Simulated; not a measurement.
# KTbSe2, a composed functional: a self-consistent calculation at fixed positions

Program: an electronic-structure code (development build), plane waves with its own PAW datasets. The cell is a known structure type with other elements put in, at an estimated volume. It was generated, and needn't be a real material.

## Input

Lengths are in Å, energies in eV and positions fractional. Keys for the starting density, mixing and convergence are left out.

```yaml
crystal:
  lattice:
    - [2.099228, 3.63596, 0.0]
    - [-2.099228, 3.63596, 0.0]
    - [0.0, -2.423974, 7.52309]
  atoms:
    - { symbol: K, position: [0.0, 0.0, 0.0], spin: 0.0 }
    - { symbol: Tb, position: [0.5, 0.5, 0.5], spin: 6.0 }
    - { symbol: Se, position: [0.2416, 0.2416, 0.7248], spin: 0.0 }
    - { symbol: Se, position: [0.7584, 0.7584, 0.2752], spin: 0.0 }
kpoints:
  mp_grid: { grid: [5, 5, 3], shift: [0, 0, 0] }
magnetization:
  spin_polarized: true
scf:
  occupations: { method: fermi_dirac }
hamiltonian:
  pseudopotentials: { kind: paw }
  xc:
    exchange: pbe
    correlation: pbe
    exx: { coeff: 0.187, omega: 0.272 }
basis:
  ecutwfc: 420
```

## Result

- Free energy: -22431.1527 eV per cell, -5607.7882 eV per atom (its zero depends on the PAW datasets)
- Energy extrapolated to zero smearing: -22431.1527 eV per cell
- Valence electrons: 60
- k-points at the start of the run: 24
- Spin: collinear
- Total spin moment of the cell: about 6.0 μB

Electrons near each atom are the smooth valence density's integral over a sphere (radii in Å: K 1.40, Tb 1.40, Se 1.40). The spheres may overlap, only waves up to 11 Å⁻¹ are summed, and the values aren't ionic charges. The spin moments are the program's own, from other spheres that don't overlap.

| Atom | Electrons | Spin moment, μB |
|---|---|---|
| K 1 | 7.87 | 0.00 |
| Tb 2 | 16.53 | 6.00 |
| Se 3 | 15.14 | -0.02 |
| Se 4 | 15.14 | -0.02 |

Long-wave Fourier components of the smooth valence density, as its integral over the cell times exp(-iG·r), in electrons:

| h k l | d, Å | Re | Im |
|---|---|---|---|
| 0 0 1 | 7.523 | -13.8 | 0.00 |
| 0 0 2 | 3.761 | -4.44 | 0.00 |
| 1 1 -1 | 3.590 | -5.76 | 0.00 |
| 0 1 0 | 3.590 | -5.76 | 0.00 |
| 1 0 0 | 3.590 | -5.76 | 0.00 |
| 0 1 -1 | 3.461 | -5.45 | 0.00 |
| 1 1 0 | 3.461 | -5.45 | 0.00 |
| 1 0 -1 | 3.461 | -5.45 | 0.00 |
| 0 1 1 | 3.056 | 38.4 | 0.00 |
| 1 1 -2 | 3.056 | 38.4 | 0.00 |
| 1 0 1 | 3.056 | 38.4 | 0.00 |
| 0 1 -2 | 2.832 | -0.64 | 0.00 |
| 1 1 1 | 2.832 | -0.64 | 0.00 |
| 1 0 -2 | 2.832 | -0.64 | 0.00 |

This state isn't known to be the ground state. An open f shell has many self-consistent states, and a run often ends in a higher one.
